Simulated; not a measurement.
# Ge6La2, PBE: a self-consistent calculation at fixed positions

Program: an electronic-structure code (development build), plane waves with its own PAW datasets. The cell is a known structure type with other elements put in, at an estimated volume. It was generated, and needn't be a real material.

## Input

Lengths are in Å, energies in eV and positions fractional. Keys for the starting density, mixing and convergence are left out.

```yaml
crystal:
  lattice:
    - [7.06358, 0.0, 0.0]
    - [-3.53179, 6.11724, 0.0]
    - [0.0, 0.0, 4.001377]
  atoms:
    - { symbol: Ge, position: [0.38506, 0.29878, 0.25] }
    - { symbol: Ge, position: [0.08628, 0.38506, 0.75] }
    - { symbol: Ge, position: [0.70122, 0.08628, 0.25] }
    - { symbol: Ge, position: [0.61494, 0.70122, 0.75] }
    - { symbol: Ge, position: [0.91372, 0.61494, 0.25] }
    - { symbol: Ge, position: [0.29878, 0.91372, 0.75] }
    - { symbol: La, position: [0.3333, 0.6667, 0.25] }
    - { symbol: La, position: [0.6666, 0.3333, 0.75] }
kpoints:
  mp_grid: { grid: [3, 3, 5], shift: [0.0, 0.0, 0.5] }
magnetization:
  spin_polarized: false
scf:
  occupations: { method: gaussian, width: 0.0109 }
  lower_state_search: "off"
hamiltonian:
  pseudopotentials: { kind: paw }
  xc: pbe
basis:
  ecutwfc: 420
```

## Result

- Free energy: -38265.4787 eV per cell, -4783.1848 eV per atom (its zero depends on the PAW datasets)
- Energy extrapolated to zero smearing: -38265.4779 eV per cell
- Valence electrons: 106
- k-points at the start of the run: 15
- Spin: not polarised

Electrons near each atom are the smooth valence density's integral over a sphere (radii in Å: Ge 1.40, La 1.40). The spheres may overlap, only waves up to 11 Å⁻¹ are summed, and the values aren't ionic charges.

| Atom | Electrons |
|---|---|
| Ge 1 | 12.92 |
| Ge 2 | 12.92 |
| Ge 3 | 12.92 |
| Ge 4 | 12.92 |
| Ge 5 | 12.92 |
| Ge 6 | 12.92 |
| La 7 | 8.79 |
| La 8 | 8.79 |

Long-wave Fourier components of the smooth valence density, as its integral over the cell times exp(-iG·r), in electrons:

| h k l | d, Å | Re | Im |
|---|---|---|---|
| 0 1 0 | 6.117 | -13.4 | 0.00 |
| 1 0 0 | 6.117 | -13.4 | 0.00 |
| 1 -1 0 | 6.117 | -13.4 | 0.00 |
| 1 1 0 | 3.532 | -13.7 | 0.00 |
| 1 -2 0 | 3.532 | -13.7 | 0.00 |
| 2 -1 0 | 3.532 | -13.7 | 0.01 |
| 0 1 1 | 3.349 | -8.21 | 0.00 |
| 0 1 -1 | 3.349 | 8.21 | 0.00 |
| 1 0 1 | 3.349 | 8.21 | 0.00 |
| 1 0 -1 | 3.349 | -8.21 | 0.00 |
| 1 -1 1 | 3.349 | -8.21 | 0.00 |
| 1 -1 -1 | 3.349 | 8.21 | 0.00 |
| 0 2 0 | 3.059 | -8.57 | 0.00 |
| 2 0 0 | 3.059 | -8.56 | 0.00 |

This state isn't known to be the ground state.
